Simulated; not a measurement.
# P2Pd2Ba, PBE with spin-orbit coupling: a self-consistent calculation at fixed positions

Program: an electronic-structure code (development build), plane waves with its own PAW datasets. The cell is a known structure type with other elements put in, then strained and with its atoms displaced. It was generated, and needn't be a real material.

## Input

Lengths are in Å, energies in eV and positions fractional. Keys for the starting density, mixing and convergence are left out.

```yaml
crystal:
  lattice:
    - [-0.103637, 4.441879, -0.179371]
    - [4.498039, -0.103637, 0.069866]
    - [2.117146, 2.374651, -5.160997]
  atoms:
    - { symbol: P, position: [0.435846, 0.368449, 0.215312] }
    - { symbol: P, position: [0.597482, 0.555439, 0.714809] }
    - { symbol: Pd, position: [0.725519, 0.260742, 0.534434], spin: 1, spin_axis: [0.3492, 0.39168, -0.85126] }
    - { symbol: Pd, position: [0.289396, 0.766198, 0.509681], spin: 1, spin_axis: [0.3492, 0.39168, -0.85126] }
    - { symbol: Ba, position: [0.963803, 0.987596, 0.029397] }
kpoints:
  mp_grid: { grid: [5, 4, 4], shift: [0.0, 0.0, 0.5] }
magnetization:
  noncollinear: true
  spin_orbit: true
scf:
  occupations: { method: fermi_dirac }
hamiltonian:
  pseudopotentials: { kind: paw_fr }
  xc: pbe
basis:
  ecutwfc: 420
```

## Result

- Free energy: -21417.2950 eV per cell, -4283.4590 eV per atom (its zero depends on the PAW datasets)
- Energy extrapolated to zero smearing: -21417.2503 eV per cell
- Valence electrons: 56
- k-points at the start of the run: 80
- Spin: spinor wavefunctions, with every site's spin moment under 0.01 μB

Electrons near each atom are the smooth valence density's integral over a sphere (radii in Å: P 1.39, Pd 1.40, Ba 1.40). The spheres may overlap, only waves up to 11 Å⁻¹ are summed, and the values aren't ionic charges.

| Atom | Electrons |
|---|---|
| P 1 | 4.38 |
| P 2 | 5.47 |
| Pd 3 | 17.64 |
| Pd 4 | 17.37 |
| Ba 5 | 7.47 |

Long-wave Fourier components of the smooth valence density, as its integral over the cell times exp(-iG·r), in electrons:

| h k l | d, Å | Re | Im |
|---|---|---|---|
| 0 0 1 | 5.092 | -23.7 | 2.99 |
| 1 0 1 | 4.184 | 6.11 | -0.67 |
| 0 1 0 | 4.155 | 1.16 | -0.78 |
| 0 1 1 | 4.068 | 4.17 | -2.33 |
| 1 0 0 | 3.947 | -5.36 | 1.90 |
| 1 -1 0 | 3.226 | -16.5 | -1.76 |
| 1 1 1 | 3.086 | -16.1 | 7.96 |
| 1 -1 1 | 2.827 | 24.7 | -2.30 |
| 1 0 2 | 2.804 | 4.51 | 0.77 |
| 0 1 -1 | 2.746 | 2.24 | 0.60 |
| 1 1 2 | 2.682 | 21.0 | -9.37 |
| 0 1 2 | 2.672 | 1.40 | 1.68 |
| 1 -1 -1 | 2.634 | 22.3 | 4.32 |
| 1 1 0 | 2.598 | 23.3 | -1.82 |

This state isn't known to be the ground state.
